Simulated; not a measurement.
# Si6Ir2, r2SCAN: a self-consistent calculation at fixed positions

Program: an electronic-structure code (development build), plane waves with its own PAW datasets. The cell is disordered. It was generated, and needn't be a real material.

## Input

Lengths are in Å, energies in eV and positions fractional. Keys for the starting density, mixing and convergence are left out.

```yaml
crystal:
  lattice:
    - [4.946327, 0.156567, -0.068288]
    - [0.078464, 5.028127, 0.879771]
    - [1.195072, -0.285413, 4.831145]
  atoms:
    - { symbol: Si, position: [0.675935, 0.610048, 0.021802] }
    - { symbol: Si, position: [0.34936, 0.229275, 0.233533] }
    - { symbol: Si, position: [0.803012, 0.84237, 0.565439] }
    - { symbol: Si, position: [0.408081, 0.097688, 0.774986] }
    - { symbol: Si, position: [0.84931, 0.167325, 0.103138] }
    - { symbol: Si, position: [0.306254, 0.701319, 0.587416] }
    - { symbol: Ir, position: [0.148881, 0.720457, 0.120271] }
    - { symbol: Ir, position: [0.891849, 0.336688, 0.58195] }
kpoints:
  mp_grid: { grid: [4, 4, 4], shift: [0.0, 0.0, 0.0] }
magnetization:
  spin_polarized: false
scf:
  occupations: { method: fermi_dirac, width: 0.0759 }
  lower_state_search: "off"
hamiltonian:
  pseudopotentials: { kind: paw }
  xc: r2scan
basis:
  ecutwfc: 500
```

## Result

- Free energy: -27729.5183 eV per cell, -3466.1898 eV per atom (its zero depends on the PAW datasets)
- Energy extrapolated to zero smearing: -27729.4857 eV per cell
- Valence electrons: 58
- k-points at the start of the run: 36
- Spin: not polarised

Electrons near each atom are the smooth valence density's integral over a sphere (radii in Å: Si 1.40, Ir 1.40). The spheres may overlap, only waves up to 11 Å⁻¹ are summed, and the values aren't ionic charges.

| Atom | Electrons |
|---|---|
| Si 1 | 3.52 |
| Si 2 | 3.47 |
| Si 3 | 3.67 |
| Si 4 | 3.50 |
| Si 5 | 3.49 |
| Si 6 | 3.38 |
| Ir 7 | 16.13 |
| Ir 8 | 16.05 |

Long-wave Fourier components of the smooth valence density, as the integral over the cell of the density times exp(-iG·r), in electrons:

| h k l | d, Å | Re | Im |
|---|---|---|---|
| 0 1 0 | 5.071 | -7.46 | 1.74 |
| 0 0 1 | 4.830 | -1.25 | -2.14 |
| 1 0 0 | 4.822 | 15.6 | -1.52 |
| 1 0 1 | 3.866 | -13.0 | -12.8 |
| 0 1 1 | 3.701 | 13.0 | 13.6 |
| 1 1 0 | 3.528 | 8.26 | -2.72 |
| 1 -1 0 | 3.462 | -19.3 | -1.48 |
| 0 1 -1 | 3.324 | -6.89 | 14.2 |
| 1 1 1 | 3.236 | 14.6 | 8.03 |
| 1 0 -1 | 3.088 | 5.63 | -9.34 |
| 1 -1 1 | 2.935 | -2.39 | -6.07 |
| 1 -1 -1 | 2.706 | 5.75 | -6.78 |
| 1 1 -1 | 2.574 | -5.18 | 14.6 |
| 0 2 0 | 2.535 | -12.8 | 2.95 |

This state isn't known to be the ground state.
